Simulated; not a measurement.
# As4C12N12, r2SCAN: a self-consistent calculation at fixed positions

Program: an electronic-structure code (development build), plane waves with its own PAW datasets. The cell is disordered. It was generated, and needn't be a real material.

## Input

Lengths are in Å, energies in eV and positions fractional. Keys for the starting density, mixing and convergence are left out.

```yaml
crystal:
  lattice:
    - [5.985879, 1.231855, 0.349101]
    - [-3.634582, 9.007996, -1.113599]
    - [-0.019528, 2.428393, 9.648421]
  atoms:
    - { symbol: As, position: [0.278322, 0.953972, 0.579755] }
    - { symbol: As, position: [0.247079, 0.895208, 0.249349] }
    - { symbol: As, position: [0.190587, 0.389583, 0.508507] }
    - { symbol: As, position: [0.829139, 0.893396, 0.824676] }
    - { symbol: C, position: [0.642623, 0.688535, 0.101156] }
    - { symbol: C, position: [0.099057, 0.136031, 0.366217] }
    - { symbol: C, position: [0.439077, 0.123509, 0.8003] }
    - { symbol: C, position: [0.05103, 0.676048, 0.494631] }
    - { symbol: "N", position: [0.472006, 0.681515, 0.391493] }
    - { symbol: "N", position: [0.840521, 0.450736, 0.33634] }
    - { symbol: "N", position: [0.831299, 0.902095, 0.48125] }
    - { symbol: "N", position: [0.192641, 0.351436, 0.90095] }
    - { symbol: C, position: [0.26043, 0.874751, 0.946606] }
    - { symbol: C, position: [0.45354, 0.257288, 0.066025] }
    - { symbol: C, position: [0.078275, 0.332686, 0.165499] }
    - { symbol: C, position: [0.350426, 0.6205, 0.930596] }
    - { symbol: "N", position: [0.844647, 0.126448, 0.599156] }
    - { symbol: "N", position: [0.46933, 0.438702, 0.238387] }
    - { symbol: "N", position: [0.758918, 0.900157, 0.232977] }
    - { symbol: "N", position: [0.56228, 0.232351, 0.46349] }
    - { symbol: "N", position: [0.139607, 0.557893, 0.728425] }
    - { symbol: "N", position: [0.192999, 0.600958, 0.191651] }
    - { symbol: "N", position: [0.80217, 0.465535, 0.048597] }
    - { symbol: "N", position: [0.621473, 0.03805, 0.033342] }
    - { symbol: C, position: [0.526581, 0.723659, 0.64624] }
    - { symbol: C, position: [0.738652, 0.581856, 0.81164] }
    - { symbol: C, position: [0.794893, 0.31791, 0.820069] }
    - { symbol: C, position: [0.660616, 0.494998, 0.573382] }
kpoints:
  mp_grid: { grid: [3, 2, 2], shift: [0.0, 0.0, 0.5] }
magnetization:
  spin_polarized: false
scf:
  occupations: { method: gaussian, width: 0.0136 }
  lower_state_search: "off"
hamiltonian:
  pseudopotentials: { kind: paw }
  xc: r2scan
basis:
  ecutwfc: 500
```

## Result

- Free energy: -26945.6086 eV per cell, -962.3432 eV per atom (its zero depends on the PAW datasets)
- Energy extrapolated to zero smearing: -26945.6065 eV per cell
- Valence electrons: 168
- k-points at the start of the run: 6
- Spin: not polarised

Electrons near each atom are the smooth valence density's integral over a sphere (radii in Å: As 1.40, C 1.06, N 1.02). The spheres may overlap, only waves up to 11 Å⁻¹ are summed, and the values aren't ionic charges.

| Atom | Electrons |
|---|---|
| As 1 | 13.26 |
| As 2 | 13.20 |
| As 3 | 13.18 |
| As 4 | 13.26 |
| C 5 | 2.75 |
| C 6 | 2.81 |
| C 7 | 2.79 |
| C 8 | 2.80 |
| N 9 | 4.03 |
| N 10 | 4.03 |
| N 11 | 4.05 |
| N 12 | 4.04 |
| C 13 | 2.83 |
| C 14 | 2.75 |
| C 15 | 2.75 |
| C 16 | 2.78 |
| N 17 | 4.06 |
| N 18 | 4.02 |
| N 19 | 4.03 |
| N 20 | 4.03 |
| N 21 | 4.08 |
| N 22 | 4.04 |
| N 23 | 4.02 |
| N 24 | 4.06 |
| C 25 | 2.82 |
| C 26 | 2.82 |
| C 27 | 2.75 |
| C 28 | 2.79 |

Long-wave Fourier components of the smooth valence density, as its integral over the cell times exp(-iG·r), in electrons:

| h k l | d, Å | Re | Im |
|---|---|---|---|
| 0 0 1 | 9.803 | -17.1 | -0.89 |
| 0 1 0 | 9.518 | 5.31 | 11.1 |
| 0 1 1 | 7.351 | -0.95 | 10.5 |
| 0 1 -1 | 6.404 | -2.25 | -1.39 |
| 1 0 0 | 5.968 | 1.46 | -15.5 |
| 1 -1 0 | 5.580 | -0.97 | 3.28 |
| 1 0 1 | 5.411 | -18.4 | 23.0 |
| 1 -1 1 | 4.931 | -6.70 | 6.32 |
| 0 0 2 | 4.902 | 3.63 | -0.06 |
| 1 0 -1 | 4.833 | 7.44 | 12.2 |
| 1 -1 -1 | 4.772 | 6.09 | -6.50 |
| 0 2 0 | 4.759 | 22.3 | 35.7 |
| 1 1 0 | 4.657 | -3.32 | 0.03 |
| 0 1 2 | 4.623 | -8.55 | -19.5 |

This state isn't known to be the ground state.
